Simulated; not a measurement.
# Sm2S2, r2SCAN: a self-consistent calculation at fixed positions

Program: an electronic-structure code (development build), plane waves with its own PAW datasets. The cell is a known structure type with other elements put in, at an estimated volume. It was generated, and needn't be a real material.

## Input

Lengths are in Å, energies in eV and positions fractional. Keys for the starting density, mixing and convergence are left out.

```yaml
crystal:
  lattice:
    - [5.92227657, 2.96113828, 2.96113828]
    - [2.96113828, 5.92227657, 2.96113828]
    - [2.96113828, 2.96113828, 5.92227657]
  atoms:
    - { symbol: Sm, position: [0.0, 0.0, 0.0], spin: 6.0 }
    - { symbol: Sm, position: [0.5, 0.5, 0.5], spin: 6.0 }
    - { symbol: S, position: [0.25, 0.25, 0.25] }
    - { symbol: S, position: [0.75, 0.75, 0.75] }
kpoints:
  mp_grid: { grid: [5, 5, 5], shift: [0.5, 0.5, 0.5] }
magnetization:
  spin_polarized: true
scf:
  occupations: { method: fermi_dirac, width: 0.0169 }
hamiltonian:
  pseudopotentials: { kind: paw }
  xc: r2scan
basis:
  ecutwfc: 500
```

## Result

- Free energy: -18337.8867 eV per cell, -4584.4717 eV per atom (its zero depends on the PAW datasets)
- Energy extrapolated to zero smearing: -18337.8850 eV per cell
- Valence electrons: 44
- k-points at the start of the run: 19
- Spin: collinear
- Total spin moment of the cell: about 11.8 μB

Electrons near each atom are the smooth valence density's integral over a sphere (radii in Å: Sm 1.40, S 1.32). The spheres may overlap, only waves up to 11 Å⁻¹ are summed, and the values aren't ionic charges. The spin moments are the program's own, from other spheres that don't overlap.

| Atom | Electrons | Spin moment, μB |
|---|---|---|
| Sm 1 | 13.73 | 5.70 |
| Sm 2 | 13.73 | 5.70 |
| S 3 | 5.41 | -0.06 |
| S 4 | 5.41 | -0.06 |

Long-wave Fourier components of the smooth valence density, as its integral over the cell times exp(-iG·r), in electrons:

| h k l | d, Å | Re | Im |
|---|---|---|---|
| 0 1 1 | 3.419 | 13.1 | 0.00 |
| 1 1 0 | 3.419 | 13.1 | 0.00 |
| 1 0 1 | 3.419 | 13.1 | 0.00 |
| 2 2 2 | 3.419 | 13.1 | 0.00 |
| 1 1 2 | 2.961 | 22.7 | 0.00 |
| 1 2 1 | 2.961 | 22.7 | 0.00 |
| 2 1 1 | 2.961 | 22.7 | 0.00 |
| 0 1 -1 | 2.094 | 13.2 | 0.00 |
| 1 0 -1 | 2.094 | 13.2 | 0.00 |
| 1 -1 0 | 2.094 | 13.2 | 0.00 |
| 2 3 3 | 2.094 | 13.2 | 0.00 |
| 3 2 3 | 2.094 | 13.2 | 0.00 |
| 3 3 2 | 2.094 | 13.2 | 0.00 |
| 0 0 2 | 1.786 | 7.77 | 0.00 |

This state isn't known to be the ground state. An open f shell has many self-consistent states, and a run often ends in a higher one.
